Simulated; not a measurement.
# NdAg2In, LDA: a self-consistent calculation at fixed positions

Program: an electronic-structure code (development build), plane waves with its own PAW datasets. The cell is disordered. It was generated, and needn't be a real material.

## Input

Lengths are in Å, energies in eV and positions fractional. Keys for the starting density, mixing and convergence are left out.

```yaml
crystal:
  lattice:
    - [4.332878, 0.161797, 0.539264]
    - [-0.169584, 3.930812, -0.83134]
    - [0.207659, 1.306792, 5.187993]
  atoms:
    - { symbol: Nd, position: [0.187802, 0.181872, 0.754285] }
    - { symbol: Ag, position: [0.670643, 0.664884, 0.919037] }
    - { symbol: Ag, position: [0.144964, 0.519561, 0.250248] }
    - { symbol: In, position: [0.751341, 0.995155, 0.394447] }
kpoints:
  mp_grid: { grid: [4, 5, 4], shift: [0.0, 0.0, 0.0] }
magnetization:
  spin_polarized: false
scf:
  occupations: { method: tetrahedron }
  lower_state_search: "off"
hamiltonian:
  pseudopotentials: { kind: paw }
  xc: lda
basis:
  ecutwfc: 420
```

## Result

- Free energy: -27515.4224 eV per cell, -6878.8556 eV per atom (its zero depends on the PAW datasets)
- Valence electrons: 65
- k-points at the start of the run: 42
- Spin: not polarised

Electrons near each atom are the smooth valence density's integral over a sphere (radii in Å: Nd 1.40, Ag 1.40, In 1.40). The spheres may overlap, only waves up to 11 Å⁻¹ are summed, and the values aren't ionic charges.

| Atom | Electrons |
|---|---|
| Nd 1 | 11.58 |
| Ag 2 | 18.15 |
| Ag 3 | 18.20 |
| In 4 | 11.59 |

Long-wave Fourier components of the smooth valence density, as its integral over the cell times exp(-iG·r), in electrons:

| h k l | d, Å | Re | Im |
|---|---|---|---|
| 0 0 1 | 5.274 | 6.23 | -4.46 |
| 1 0 0 | 4.305 | 5.69 | 2.51 |
| 0 1 0 | 4.016 | -9.44 | 6.95 |
| 1 0 1 | 3.650 | -10.5 | -5.23 |
| 0 1 1 | 3.263 | -9.54 | 17.7 |
| 0 1 -1 | 3.132 | -14.4 | 1.72 |
| 1 0 -1 | 3.090 | -0.65 | 12.0 |
| 1 -1 0 | 2.993 | 10.5 | 15.7 |
| 1 1 0 | 2.883 | -16.9 | 2.70 |
| 1 -1 1 | 2.704 | 22.9 | 13.6 |
| 1 1 1 | 2.697 | 17.9 | -14.9 |
| 0 0 2 | 2.637 | -9.24 | 16.4 |
| 1 -1 -1 | 2.513 | -2.47 | -23.2 |
| 1 0 2 | 2.439 | -24.4 | 15.0 |

This state isn't known to be the ground state.
